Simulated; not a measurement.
# F6RhSn, r2SCAN with spin-orbit coupling: a self-consistent calculation at fixed positions

Program: an electronic-structure code (development build), plane waves with its own PAW datasets. The cell is a known structure type with other elements put in, then strained and with its atoms displaced. It was generated, and needn't be a real material.

## Input

Lengths are in Å, energies in eV and positions fractional. Keys for the starting density, mixing and convergence are left out.

```yaml
crystal:
  lattice:
    - [5.28271, 0.014654, 0.03639]
    - [-2.628665, 4.595629, -0.011957]
    - [0.023972, -3.062215, 4.745671]
  atoms:
    - { symbol: F, position: [0.404176, 0.217329, 0.239077] }
    - { symbol: F, position: [0.017415, 0.437697, 0.246148] }
    - { symbol: F, position: [0.808633, 0.82791, 0.244632] }
    - { symbol: F, position: [0.575509, 0.754695, 0.728382] }
    - { symbol: F, position: [0.986421, 0.550948, 0.739649] }
    - { symbol: F, position: [0.189127, 0.178231, 0.753421] }
    - { symbol: Rh, position: [0.496027, 0.004102, 0.512155], spin: 1, spin_axis: [0.00424, -0.54218, 0.84025] }
    - { symbol: Sn, position: [0.993371, 0.991048, 0.002761] }
kpoints:
  mp_grid: { grid: [4, 5, 4], shift: [0.5, 0.0, 0.5] }
magnetization:
  noncollinear: true
  spin_orbit: true
scf:
  occupations: { method: gaussian, width: 0.2439 }
hamiltonian:
  pseudopotentials: { kind: paw_fr }
  xc: r2scan
basis:
  ecutwfc: 500
```

## Result

- Free energy: -17293.8817 eV per cell, -2161.7352 eV per atom (its zero depends on the PAW datasets)
- Energy extrapolated to zero smearing: -17293.8817 eV per cell
- Valence electrons: 73
- k-points at the start of the run: 80
- Spin: spinor wavefunctions
- Total spin moment of the cell: about (0.0, -1.6, 2.5) μB

Electrons near each atom are the smooth valence density's integral over a sphere (radii in Å: F 0.96, Rh 1.40, Sn 1.40). The spheres may overlap, only waves up to 11 Å⁻¹ are summed, and the values aren't ionic charges. The spin moments are the program's own, under a smooth weight round each atom that overlaps its neighbours', so an atom can show some of a neighbour's spin and they needn't add up to the total.

| Atom | Electrons | Spin moment (x, y, z), μB |
|---|---|---|
| F 1 | 6.73 | 0.00, -0.03, 0.05 |
| F 2 | 6.71 | 0.00, -0.04, 0.06 |
| F 3 | 6.73 | 0.00, -0.03, 0.05 |
| F 4 | 6.69 | 0.00, -0.05, 0.08 |
| F 5 | 6.69 | 0.00, -0.04, 0.07 |
| F 6 | 6.69 | 0.00, -0.05, 0.08 |
| Rh 7 | 15.21 | 0.01, -1.23, 1.91 |
| Sn 8 | 12.54 | 0.00, -0.01, 0.01 |

Long-wave Fourier components of the smooth valence density, as its integral over the cell times exp(-iG·r), in electrons:

| h k l | d, Å | Re | Im |
|---|---|---|---|
| 0 0 1 | 4.750 | -3.35 | 0.80 |
| 1 0 0 | 4.388 | 3.44 | -0.73 |
| 0 1 -1 | 4.377 | 3.07 | 0.12 |
| 1 -1 0 | 4.339 | 3.43 | -0.06 |
| 0 1 0 | 3.871 | 17.2 | -0.19 |
| 1 -1 1 | 3.866 | 17.5 | -1.46 |
| 1 0 -1 | 3.837 | 17.9 | 1.47 |
| 1 0 1 | 2.833 | 21.3 | -1.12 |
| 0 1 -2 | 2.813 | 20.0 | 1.85 |
| 1 -1 -1 | 2.795 | 21.7 | 0.50 |
| 1 1 -1 | 2.660 | 3.76 | 1.25 |
| 1 -2 1 | 2.647 | 3.40 | -0.81 |
| 2 -1 0 | 2.641 | 2.44 | 1.18 |
| 1 -1 2 | 2.430 | -6.42 | -0.06 |

This state isn't known to be the ground state.
